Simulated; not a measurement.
# Nb2Br8, PBE: a self-consistent calculation at fixed positions

Program: an electronic-structure code (development build), plane waves with its own PAW datasets. The cell is strained, with displaced atoms. It was generated, and needn't be a real material.

## Input

Lengths are in Å, energies in eV and positions fractional. Keys for the starting density, mixing and convergence are left out.

```yaml
crystal:
  lattice:
    - [0.01335, 7.233847, 0.015065]
    - [4.144716, -3.599443, 4.729462]
    - [4.577001, 3.615451, -4.778218]
  atoms:
    - { symbol: Nb, position: [0.212112, 0.992577, 0.006213] }
    - { symbol: Nb, position: [0.793186, 0.981829, 0.980678] }
    - { symbol: Br, position: [0.212048, 0.253125, 0.833845] }
    - { symbol: Br, position: [0.784434, 0.738492, 0.197923] }
    - { symbol: Br, position: [0.293988, 0.7393, 0.685196] }
    - { symbol: Br, position: [0.259249, 0.248446, 0.312988] }
    - { symbol: Br, position: [0.710363, 0.249241, 0.295286] }
    - { symbol: Br, position: [0.758344, 0.745643, 0.691373] }
    - { symbol: Br, position: [0.688723, 0.214467, 0.817458] }
    - { symbol: Br, position: [0.291941, 0.761837, 0.166135] }
kpoints:
  mp_grid: { grid: [3, 3, 3], shift: [0.0, 0.0, 0.0] }
magnetization:
  spin_polarized: false
scf:
  occupations: { method: fermi_dirac }
  lower_state_search: "off"
hamiltonian:
  pseudopotentials: { kind: paw }
  xc: pbe
basis:
  ecutwfc: 420
```

## Result

- Free energy: -31378.3733 eV per cell, -3137.8373 eV per atom (its zero depends on the PAW datasets)
- Energy extrapolated to zero smearing: -31378.3664 eV per cell
- Valence electrons: 82
- k-points at the start of the run: 14
- Spin: not polarised

Electrons near each atom are the smooth valence density's integral over a sphere (radii in Å: Nb 1.40, Br 1.40). The spheres may overlap, only waves up to 11 Å⁻¹ are summed, and the values aren't ionic charges.

| Atom | Electrons |
|---|---|
| Nb 1 | 11.12 |
| Nb 2 | 11.17 |
| Br 3 | 6.12 |
| Br 4 | 6.07 |
| Br 5 | 6.05 |
| Br 6 | 6.05 |
| Br 7 | 6.04 |
| Br 8 | 6.12 |
| Br 9 | 6.05 |
| Br 10 | 6.06 |

Long-wave Fourier components of the smooth valence density, as its integral over the cell times exp(-iG·r), in electrons:

| h k l | d, Å | Re | Im |
|---|---|---|---|
| 0 0 1 | 6.591 | 23.7 | 0.45 |
| 0 1 0 | 6.274 | 22.3 | 1.76 |
| 1 0 0 | 5.771 | 1.40 | -0.26 |
| 1 -1 1 | 5.748 | -0.64 | -0.27 |
| 1 0 1 | 5.576 | 4.18 | -0.80 |
| 1 -1 0 | 5.555 | 5.75 | -0.86 |
| 0 1 -1 | 4.760 | 20.6 | -0.49 |
| 0 1 1 | 4.356 | 17.3 | 1.87 |
| 1 0 -1 | 3.678 | 5.54 | -0.71 |
| 1 -1 2 | 3.672 | 2.87 | 2.91 |
| 2 -1 1 | 3.617 | -13.3 | 2.03 |
| 1 1 0 | 3.570 | 2.66 | 1.28 |
| 1 -2 1 | 3.554 | 2.68 | -0.24 |
| 1 0 2 | 3.528 | 3.44 | -2.12 |

This state isn't known to be the ground state.
